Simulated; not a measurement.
# F6ZrV, a composed functional: a self-consistent calculation at fixed positions

Program: an electronic-structure code (development build), plane waves with its own PAW datasets. The cell is disordered. It was generated, and needn't be a real material.

## Input

Lengths are in Å, energies in eV and positions fractional. Keys for the starting density, mixing and convergence are left out.

```yaml
crystal:
  lattice:
    - [5.392481, -0.999962, 0.352562]
    - [0.873724, 5.250036, 0.170839]
    - [0.616957, -0.89553, 4.641564]
  atoms:
    - { symbol: F, position: [0.659243, 0.337135, 0.839372] }
    - { symbol: F, position: [0.019837, 0.071131, 0.815287] }
    - { symbol: F, position: [0.835555, 0.726966, 0.709001] }
    - { symbol: F, position: [0.90122, 0.377906, 0.092193] }
    - { symbol: F, position: [0.670652, 0.612412, 0.383965] }
    - { symbol: F, position: [0.934765, 0.346737, 0.491427] }
    - { symbol: Zr, position: [0.481026, 0.102356, 0.351506] }
    - { symbol: V, position: [0.277729, 0.653013, 0.845164] }
kpoints:
  mp_grid: { grid: [4, 4, 4], shift: [0.5, 0.5, 0.5] }
magnetization:
  spin_polarized: false
scf:
  occupations: { method: fermi_dirac }
  lower_state_search: "off"
hamiltonian:
  pseudopotentials: { kind: paw }
  xc: { exchange: { pbe: 0.67, slater: 0.33 }, correlation: pbe }
basis:
  ecutwfc: 420
```

## Result

- Free energy: -11807.1986 eV per cell, -1475.8998 eV per atom (its zero depends on the PAW datasets)
- Energy extrapolated to zero smearing: -11806.9715 eV per cell
- Valence electrons: 67
- k-points at the start of the run: 32
- Spin: not polarised

Electrons near each atom are the smooth valence density's integral over a sphere (radii in Å: F 0.96, Zr 1.40, V 1.40). The spheres may overlap, only waves up to 11 Å⁻¹ are summed, and the values aren't ionic charges.

| Atom | Electrons |
|---|---|
| F 1 | 6.51 |
| F 2 | 6.48 |
| F 3 | 6.49 |
| F 4 | 6.49 |
| F 5 | 6.51 |
| F 6 | 6.49 |
| Zr 7 | 9.32 |
| V 8 | 11.23 |

Long-wave Fourier components of the smooth valence density, as its integral over the cell times exp(-iG·r), in electrons:

| h k l | d, Å | Re | Im |
|---|---|---|---|
| 1 0 0 | 5.356 | 3.78 | 10.7 |
| 0 1 0 | 5.277 | -10.8 | -3.95 |
| 0 0 1 | 4.606 | -0.61 | 11.3 |
| 1 0 1 | 3.956 | 7.86 | 2.08 |
| 1 1 0 | 3.785 | 4.33 | -11.1 |
| 1 -1 0 | 3.733 | -9.29 | -3.67 |
| 0 1 -1 | 3.723 | 6.23 | 1.95 |
| 1 -1 1 | 3.336 | -8.04 | 9.70 |
| 0 1 1 | 3.263 | -9.78 | -1.45 |
| 1 0 -1 | 3.160 | -0.29 | -14.3 |
| 1 1 1 | 3.019 | 7.29 | 18.7 |
| 1 1 -1 | 2.838 | 20.3 | -11.5 |
| 2 0 0 | 2.678 | 0.73 | 6.62 |
| 0 2 0 | 2.639 | -6.00 | -7.82 |

This state isn't known to be the ground state.
